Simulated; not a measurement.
# Cs2YCl6Na, PBE: a self-consistent calculation at fixed positions

Program: an electronic-structure code (development build), plane waves with its own PAW datasets. The cell is a slab in vacuum. It was generated, and needn't be a real material.

## Input

Lengths are in Å, energies in eV and positions fractional. Keys for the starting density, mixing and convergence are left out.

```yaml
crystal:
  lattice:
    - [7.362039, 0.0, 0.0]
    - [3.763123, 6.765732, 0.0]
    - [0.0, 0.0, 13.37279]
  atoms:
    - { symbol: Cs, position: [0.469613, 0.428607, 0.285939] }
    - { symbol: Cs, position: [0.779937, 0.785733, 0.057784] }
    - { symbol: "Y", position: [0.120855, 0.122357, 0.185864] }
    - { symbol: Cl, position: [0.809549, 0.271422, 0.059452] }
    - { symbol: Cl, position: [0.98218, 0.922728, 0.289663] }
    - { symbol: Cl, position: [0.482078, 0.939155, 0.282713] }
    - { symbol: Cl, position: [0.303886, 0.29317, 0.060668] }
    - { symbol: Cl, position: [0.97504, 0.414071, 0.282187] }
    - { symbol: Cl, position: [0.279313, 0.793089, 0.055169] }
    - { symbol: Na, position: [0.785613, 0.766982, 0.398658] }
kpoints:
  mp_grid: { grid: [3, 3, 1], shift: [0.0, 0.5, 0.0] }
magnetization:
  spin_polarized: false
scf:
  occupations: { method: fermi_dirac }
  lower_state_search: "off"
hamiltonian:
  pseudopotentials: { kind: paw }
  xc: pbe
basis:
  ecutwfc: 420
```

## Result

- Free energy: -23172.8159 eV per cell, -2317.2816 eV per atom (its zero depends on the PAW datasets)
- Energy extrapolated to zero smearing: -23172.8159 eV per cell
- Valence electrons: 80
- k-points at the start of the run: 5
- Spin: not polarised

Electrons near each atom are the smooth valence density's integral over a sphere (radii in Å: Cs 1.40, Y 1.40, Cl 1.28, Na 1.40). The spheres may overlap, only waves up to 11 Å⁻¹ are summed, and the values aren't ionic charges.

| Atom | Electrons |
|---|---|
| Cs 1 | 6.67 |
| Cs 2 | 6.67 |
| Y 3 | 8.88 |
| Cl 4 | 6.21 |
| Cl 5 | 6.25 |
| Cl 6 | 6.26 |
| Cl 7 | 6.18 |
| Cl 8 | 6.32 |
| Cl 9 | 6.18 |
| Na 10 | 8.23 |

Long-wave Fourier components of the smooth valence density, as its integral over the cell times exp(-iG·r), in electrons:

| h k l | d, Å | Re | Im |
|---|---|---|---|
| 0 0 1 | 13.373 | 18.2 | -53.2 |
| 0 1 0 | 6.766 | 7.84 | 1.25 |
| 0 0 2 | 6.686 | -7.89 | -4.83 |
| 1 1 0 | 6.500 | -7.00 | -5.15 |
| 1 0 0 | 6.434 | 7.94 | 1.67 |
| 0 1 1 | 6.037 | 0.47 | -14.4 |
| 0 1 -1 | 6.037 | 3.81 | -1.88 |
| 1 1 1 | 5.846 | 0.17 | -1.12 |
| 1 1 -1 | 5.846 | 11.2 | -9.46 |
| 1 0 1 | 5.798 | 0.37 | -14.5 |
| 1 0 -1 | 5.798 | 1.99 | -1.81 |
| 0 1 2 | 4.756 | -14.4 | 3.69 |
| 0 1 -2 | 4.756 | 8.13 | 9.69 |
| 1 1 2 | 4.661 | -9.59 | -0.64 |

This state isn't known to be the ground state.
